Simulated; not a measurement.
# Rh4Re2, a composed functional: a self-consistent calculation at fixed positions

Program: an electronic-structure code (development build), plane waves with its own PAW datasets. The cell is a known structure type with other elements put in, at an estimated volume. It was generated, and needn't be a real material.

## Input

Lengths are in Å, energies in eV and positions fractional. Keys for the starting density, mixing and convergence are left out.

```yaml
crystal:
  lattice:
    - [4.483886, 0.0, 0.0]
    - [2.241943, -4.689307, 0.0]
    - [0.0, 0.0, -4.289276]
  atoms:
    - { symbol: Rh, position: [0.412, 0.176, 0.75], spin: 1.0 }
    - { symbol: Rh, position: [0.588, 0.824, 0.25], spin: -1.0 }
    - { symbol: Re, position: [0.0763, 0.8474, 0.75], spin: 2.0 }
    - { symbol: Re, position: [0.9237, 0.1526, 0.25], spin: 2.0 }
    - { symbol: Rh, position: [0.757, 0.486, 0.75], spin: 1.0 }
    - { symbol: Rh, position: [0.243, 0.514, 0.25], spin: 1.0 }
kpoints:
  mp_grid: { grid: [5, 4, 4], shift: [0, 0, 0] }
magnetization:
  spin_polarized: true
scf:
  occupations: { method: fermi_dirac }
hamiltonian:
  pseudopotentials: { kind: paw }
  xc:
    exchange: pbe
    correlation: pbe
    exx: { coeff: 0.257, omega: 0.124 }
basis:
  ecutwfc: 420
```

## Result

- Free energy: -47355.3597 eV per cell, -7892.5599 eV per atom (its zero depends on the PAW datasets)
- Energy extrapolated to zero smearing: -47355.3112 eV per cell
- Valence electrons: 98
- k-points at the start of the run: 33
- Spin: collinear
- Total spin moment of the cell: about 1.4 μB

Electrons near each atom are the smooth valence density's integral over a sphere (radii in Å: Rh 1.40, Re 1.40). The spheres may overlap, only waves up to 11 Å⁻¹ are summed, and the values aren't ionic charges. The spin moments are the program's own, from other spheres that don't overlap.

| Atom | Electrons | Spin moment, μB |
|---|---|---|
| Rh 1 | 16.38 | 0.02 |
| Rh 2 | 16.38 | 0.02 |
| Re 3 | 13.58 | 0.05 |
| Re 4 | 13.58 | 0.05 |
| Rh 5 | 16.41 | 0.63 |
| Rh 6 | 16.41 | 0.63 |

Long-wave Fourier components of the smooth valence density, as its integral over the cell times exp(-iG·r), in electrons:

| h k l | d, Å | Re | Im |
|---|---|---|---|
| 0 1 0 | 4.689 | -2.01 | 0.00 |
| 1 0 0 | 4.045 | -2.42 | 0.00 |
| 1 1 0 | 4.045 | -2.42 | 0.00 |
| 0 1 1 | 3.165 | 7.94 | 0.00 |
| 0 1 -1 | 3.165 | -7.94 | 0.00 |
| 1 0 1 | 2.943 | -2.69 | 0.00 |
| 1 0 -1 | 2.943 | 2.69 | 0.00 |
| 1 1 1 | 2.943 | 2.69 | 0.00 |
| 1 1 -1 | 2.943 | -2.69 | 0.00 |
| 1 2 0 | 2.564 | 1.04 | 0.00 |
| 1 -1 0 | 2.564 | 1.04 | 0.00 |
| 0 2 0 | 2.345 | 2.56 | 0.00 |
| 2 1 0 | 2.242 | 42.4 | 0.00 |
| 1 2 1 | 2.201 | -40.8 | 0.00 |

This state isn't known to be the ground state.
